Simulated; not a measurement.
# F6CdPd, PBE +U with spin-orbit coupling: a self-consistent calculation at fixed positions

Program: an electronic-structure code (development build), plane waves with its own PAW datasets. The cell is a known structure type with other elements put in, then strained and with its atoms displaced. It was generated, and needn't be a real material.

## Input

Lengths are in Å, energies in eV and positions fractional. Keys for the starting density, mixing and convergence are left out.

```yaml
crystal:
  lattice:
    - [5.269867, -0.021561, -0.001525]
    - [-2.653606, 4.488214, -0.005302]
    - [-2.64261, 1.496589, 5.003009]
  atoms:
    - { symbol: F, position: [0.248464, 0.053918, 0.857497] }
    - { symbol: F, position: [0.879707, 0.413696, 0.768978] }
    - { symbol: F, position: [0.65567, 0.752968, 0.796807] }
    - { symbol: F, position: [0.756562, 0.9074, 0.255885] }
    - { symbol: F, position: [0.100303, 0.608382, 0.249537] }
    - { symbol: F, position: [0.446558, 0.265635, 0.239229] }
    - { symbol: Cd, position: [0.482766, 0.512987, 0.496228] }
    - { symbol: Pd, position: [0.968811, 0.005324, 0.988709], spin: 1, spin_axis: [-0.45153, 0.25571, 0.85483] }
kpoints:
  mp_grid: { grid: [4, 4, 4], shift: [0.0, 0.0, 0.5] }
magnetization:
  noncollinear: true
  spin_orbit: true
scf:
  occupations: { method: fermi_dirac, width: 0.0813 }
hamiltonian:
  pseudopotentials: { kind: paw_fr }
  xc: pbe
  hubbard:
    projectors: all-electron-ortho-atomic
    sites: [{ species: Pd, l: d, u_eff: 3.04 }]
basis:
  ecutwfc: 420
```

## Result

- Free energy: -20074.7714 eV per cell, -2509.3464 eV per atom (its zero depends on the PAW datasets)
- Energy extrapolated to zero smearing: -20074.7704 eV per cell
- Valence electrons: 80
- k-points at the start of the run: 64
- Spin: spinor wavefunctions, with every site's spin moment under 0.01 μB

Electrons near each atom are the smooth valence density's integral over a sphere (radii in Å: F 0.96, Cd 1.40, Pd 1.40). The spheres may overlap, only waves up to 11 Å⁻¹ are summed, and the values aren't ionic charges.

| Atom | Electrons |
|---|---|
| F 1 | 6.70 |
| F 2 | 6.62 |
| F 3 | 6.77 |
| F 4 | 6.66 |
| F 5 | 6.63 |
| F 6 | 6.58 |
| Cd 7 | 18.72 |
| Pd 8 | 17.72 |

Eigenvalues of the Hubbard occupation matrices (spin and orbital together):

- Pd 8 4d: 0.49 0.50 0.53 0.53 0.98 0.98 0.98 0.98 0.99 0.99

Long-wave Fourier components of the smooth valence density, as its integral over the cell times exp(-iG·r), in electrons:

| h k l | d, Å | Re | Im |
|---|---|---|---|
| 0 0 1 | 5.004 | 4.82 | -1.23 |
| 1 -1 -1 | 4.361 | -1.46 | -4.24 |
| 1 0 0 | 4.330 | -1.74 | 4.72 |
| 0 1 0 | 4.294 | -1.62 | 2.89 |
| 1 -1 0 | 3.898 | 29.1 | 1.49 |
| 1 0 -1 | 3.879 | 31.3 | -1.07 |
| 0 1 1 | 3.841 | 31.1 | -1.15 |
| 1 -1 -2 | 2.896 | 22.4 | 0.23 |
| 1 0 1 | 2.886 | 19.6 | 4.28 |
| 0 1 -1 | 2.880 | 26.2 | -2.56 |
| 2 -1 -1 | 2.635 | 3.38 | 5.24 |
| 1 -2 -1 | 2.606 | 9.16 | 3.93 |
| 1 1 0 | 2.588 | 9.92 | 3.69 |
| 1 -1 1 | 2.508 | 0.60 | -1.80 |

This state isn't known to be the ground state.
